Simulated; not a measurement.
# F6KSb2Mo, PBEsol: a self-consistent calculation at fixed positions

Program: an electronic-structure code (development build), plane waves with its own PAW datasets. The cell is a known structure type with other elements put in, at an estimated volume. It was generated, and needn't be a real material.

## Input

Lengths are in Å, energies in eV and positions fractional. Keys for the starting density, mixing and convergence are left out.

```yaml
crystal:
  lattice:
    - [0.0, 4.489311, 4.489311]
    - [4.489311, 0.0, 4.489311]
    - [4.489311, 4.489311, 0.0]
  atoms:
    - { symbol: F, position: [0.773, 0.227, 0.227] }
    - { symbol: F, position: [0.227, 0.773, 0.227] }
    - { symbol: F, position: [0.227, 0.773, 0.773] }
    - { symbol: F, position: [0.773, 0.227, 0.773] }
    - { symbol: F, position: [0.227, 0.227, 0.773] }
    - { symbol: F, position: [0.773, 0.773, 0.227] }
    - { symbol: K, position: [0.5, 0.5, 0.5] }
    - { symbol: Sb, position: [0.25, 0.25, 0.25] }
    - { symbol: Sb, position: [0.75, 0.75, 0.75] }
    - { symbol: Mo, position: [0.0, 0.0, 0.0] }
kpoints:
  mp_grid: { grid: [4, 4, 4], shift: [0.0, 0.0, 0.0] }
magnetization:
  spin_polarized: false
scf:
  occupations: { method: fermi_dirac, width: 0.0584 }
  lower_state_search: "off"
hamiltonian:
  pseudopotentials: { kind: paw }
  xc: pbesol
basis:
  ecutwfc: 420
```

## Result

- Free energy: -24029.5230 eV per cell, -2402.9523 eV per atom (its zero depends on the PAW datasets)
- Energy extrapolated to zero smearing: -24029.4425 eV per cell
- Valence electrons: 95
- k-points at the start of the run: 8
- Spin: not polarised

Electrons near each atom are the smooth valence density's integral over a sphere (radii in Å: F 0.96, K 1.40, Sb 1.40, Mo 1.40). The spheres may overlap, only waves up to 11 Å⁻¹ are summed, and the values aren't ionic charges.

| Atom | Electrons |
|---|---|
| F 1 | 6.65 |
| F 2 | 6.65 |
| F 3 | 6.65 |
| F 4 | 6.65 |
| F 5 | 6.65 |
| F 6 | 6.65 |
| K 7 | 7.95 |
| Sb 8 | 12.70 |
| Sb 9 | 12.70 |
| Mo 10 | 12.71 |

Long-wave Fourier components of the smooth valence density, as its integral over the cell times exp(-iG·r), in electrons:

| h k l | d, Å | Re | Im |
|---|---|---|---|
| 0 0 1 | 5.184 | 9.35 | 0.00 |
| 0 1 0 | 5.184 | 9.35 | 0.00 |
| 1 0 0 | 5.184 | 9.35 | 0.00 |
| 1 1 1 | 5.184 | 9.35 | 0.00 |
| 0 1 1 | 4.489 | 7.27 | 0.00 |
| 1 0 1 | 4.489 | 7.27 | 0.00 |
| 1 1 0 | 4.489 | 7.27 | 0.00 |
| 0 1 -1 | 3.174 | 21.3 | 0.00 |
| 1 0 -1 | 3.174 | 21.3 | 0.00 |
| 1 1 2 | 3.174 | 21.3 | 0.00 |
| 1 2 1 | 3.174 | 21.3 | 0.00 |
| 1 -1 0 | 3.174 | 21.3 | 0.00 |
| 2 1 1 | 3.174 | 21.3 | 0.00 |
| 0 1 2 | 2.707 | 0.84 | 0.00 |

This state isn't known to be the ground state.
